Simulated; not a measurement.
# N3C5H7, PBE: a self-consistent calculation at fixed positions

Program: an electronic-structure code (development build), plane waves with its own PAW datasets. The system is an isolated atom, molecule or cluster in a periodic box.

## Input

Lengths are in Å, energies in eV and positions fractional. Keys for the starting density, mixing and convergence are left out.

```yaml
crystal:
  lattice:
    - [12.352296, 0.0, 0.0]
    - [0.0, 10.313161, 0.0]
    - [0.0, 0.0, 11.635562]
  atoms:
    - { symbol: "N", position: [0.592922141, 0.397469179, 0.481177577] }
    - { symbol: C, position: [0.548564261, 0.376146774, 0.387185833] }
    - { symbol: C, position: [0.435645132, 0.406359134, 0.370426477] }
    - { symbol: C, position: [0.376369344, 0.458575711, 0.450673408] }
    - { symbol: C, position: [0.427958353, 0.482285574, 0.564821706] }
    - { symbol: C, position: [0.532437766, 0.449025999, 0.575367422] }
    - { symbol: "N", position: [0.59575006, 0.478536762, 0.68068356] }
    - { symbol: "N", position: [0.661321766, 0.594568333, 0.669581202] }
    - { symbol: H, position: [0.604937098, 0.340298438, 0.320356482] }
    - { symbol: H, position: [0.403167103, 0.387817493, 0.301622938] }
    - { symbol: H, position: [0.284121465, 0.48518059, 0.45912748] }
    - { symbol: H, position: [0.382123942, 0.521346346, 0.632495296] }
    - { symbol: H, position: [0.649619576, 0.399816374, 0.698377062] }
    - { symbol: H, position: [0.611058205, 0.659701562, 0.649426511] }
    - { symbol: H, position: [0.715878535, 0.581930957, 0.605974081] }
kpoints:
  mp_grid: { grid: [1, 1, 1], shift: [0.0, 0.0, 0.0] }
magnetization:
  spin_polarized: false
scf:
  occupations: { method: gaussian, width: 0.1419 }
  lower_state_search: "off"
hamiltonian:
  pseudopotentials: { kind: paw }
  xc: pbe
basis:
  ecutwfc: 420
```

## Result

- Free energy: -2515.1048 eV per cell, -167.6737 eV per atom (its zero depends on the PAW datasets)
- Energy extrapolated to zero smearing: -2515.1048 eV per cell
- Valence electrons: 42
- k-points at the start of the run: 1
- Spin: not polarised

Electrons near each atom are the smooth valence density's integral over a sphere (radii in Å: N 1.02, C 1.06, H 0.66). The spheres may overlap, only waves up to 11 Å⁻¹ are summed, and the values aren't ionic charges.

| Atom | Electrons |
|---|---|
| N 1 | 5.53 |
| C 2 | 5.01 |
| C 3 | 5.00 |
| C 4 | 4.61 |
| C 5 | 4.69 |
| C 6 | 4.79 |
| N 7 | 5.40 |
| N 8 | 5.53 |
| H 9 | 0.85 |
| H 10 | 1.13 |
| H 11 | 0.77 |
| H 12 | 0.92 |
| H 13 | 0.88 |
| H 14 | 1.12 |
| H 15 | 0.99 |

Long-wave Fourier components of the smooth valence density, as its integral over the cell times exp(-iG·r), in electrons:

| h k l | d, Å | Re | Im |
|---|---|---|---|
| 1 0 0 | 12.352 | -32.0 | 6.52 |
| 0 0 1 | 11.636 | -29.3 | 5.95 |
| 0 1 0 | 10.313 | -34.9 | -8.89 |
| 1 0 1 | 8.470 | 14.6 | -5.29 |
| 1 0 -1 | 8.470 | 30.7 | 0.70 |
| 1 1 0 | 7.917 | 25.2 | 4.26 |
| 1 -1 0 | 7.917 | 27.9 | -13.1 |
| 0 1 1 | 7.718 | 17.9 | 1.26 |
| 0 1 -1 | 7.718 | 31.1 | 13.7 |
| 1 1 1 | 6.545 | -7.05 | -4.00 |
| 1 1 -1 | 6.545 | -30.2 | -7.69 |
| 1 -1 1 | 6.545 | -16.9 | 13.5 |
| 1 -1 -1 | 6.545 | -21.4 | 2.42 |
| 2 0 0 | 6.176 | 11.0 | -7.90 |

This state isn't known to be the ground state.
